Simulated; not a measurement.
# BrMn, PBE0: a self-consistent calculation at fixed positions

Program: an electronic-structure code (development build), plane waves with its own PAW datasets. The cell is a known structure type with other elements put in, at an estimated volume. It was generated, and needn't be a real material.

## Input

Lengths are in Å, energies in eV and positions fractional. Keys for the starting density, mixing and convergence are left out.

```yaml
crystal:
  lattice:
    - [0.0, 2.772657, 2.772657]
    - [2.772657, 0.0, 2.772657]
    - [2.772657, 2.772657, 0.0]
  atoms:
    - { symbol: Br, position: [0.5, 0.5, 0.5] }
    - { symbol: Mn, position: [0.0, 0.0, 0.0] }
kpoints:
  mp_grid: { grid: [3, 3, 3], shift: [0, 0, 0] }
magnetization:
  spin_polarized: false
scf:
  occupations: { method: fermi_dirac }
hamiltonian:
  pseudopotentials: { kind: paw }
  xc: pbe0
basis:
  ecutwfc: 420
```

## Result

The hybrid ran on the mesh above. Its free energy and density were then corrected to a 6×6×6 mesh, by adding the change that a PBE run showed between the two meshes.

- Free energy: -6680.3944 eV per cell, -3340.1972 eV per atom (its zero depends on the PAW datasets)
- Valence electrons: 22
- k-points at the start of the run: 4
- Spin: not polarised

Electrons near each atom are the smooth valence density's integral over a sphere (radii in Å: Br 1.40, Mn 1.40). The spheres may overlap, only waves up to 11 Å⁻¹ are summed, and the values aren't ionic charges.

| Atom | Electrons |
|---|---|
| Br 1 | 6.17 |
| Mn 2 | 14.01 |

Long-wave Fourier components of the smooth valence density, as its integral over the cell times exp(-iG·r), in electrons:

| h k l | d, Å | Re | Im |
|---|---|---|---|
| 0 0 1 | 3.202 | 7.71 | 0.00 |
| 0 1 0 | 3.202 | 7.71 | 0.00 |
| 1 0 0 | 3.202 | 7.71 | 0.00 |
| 1 1 1 | 3.202 | 7.71 | 0.00 |
| 0 1 1 | 2.773 | 12.3 | 0.00 |
| 1 0 1 | 2.773 | 12.3 | 0.00 |
| 1 1 0 | 2.773 | 12.3 | 0.00 |
| 0 1 -1 | 1.961 | 8.23 | 0.00 |
| 1 0 -1 | 1.961 | 8.23 | 0.00 |
| 1 -1 0 | 1.961 | 8.23 | 0.00 |
| 1 1 2 | 1.961 | 8.23 | 0.00 |
| 1 2 1 | 1.961 | 8.23 | 0.00 |
| 2 1 1 | 1.961 | 8.23 | 0.00 |
| 1 -1 1 | 1.672 | 6.13 | 0.00 |

This state isn't known to be the ground state.
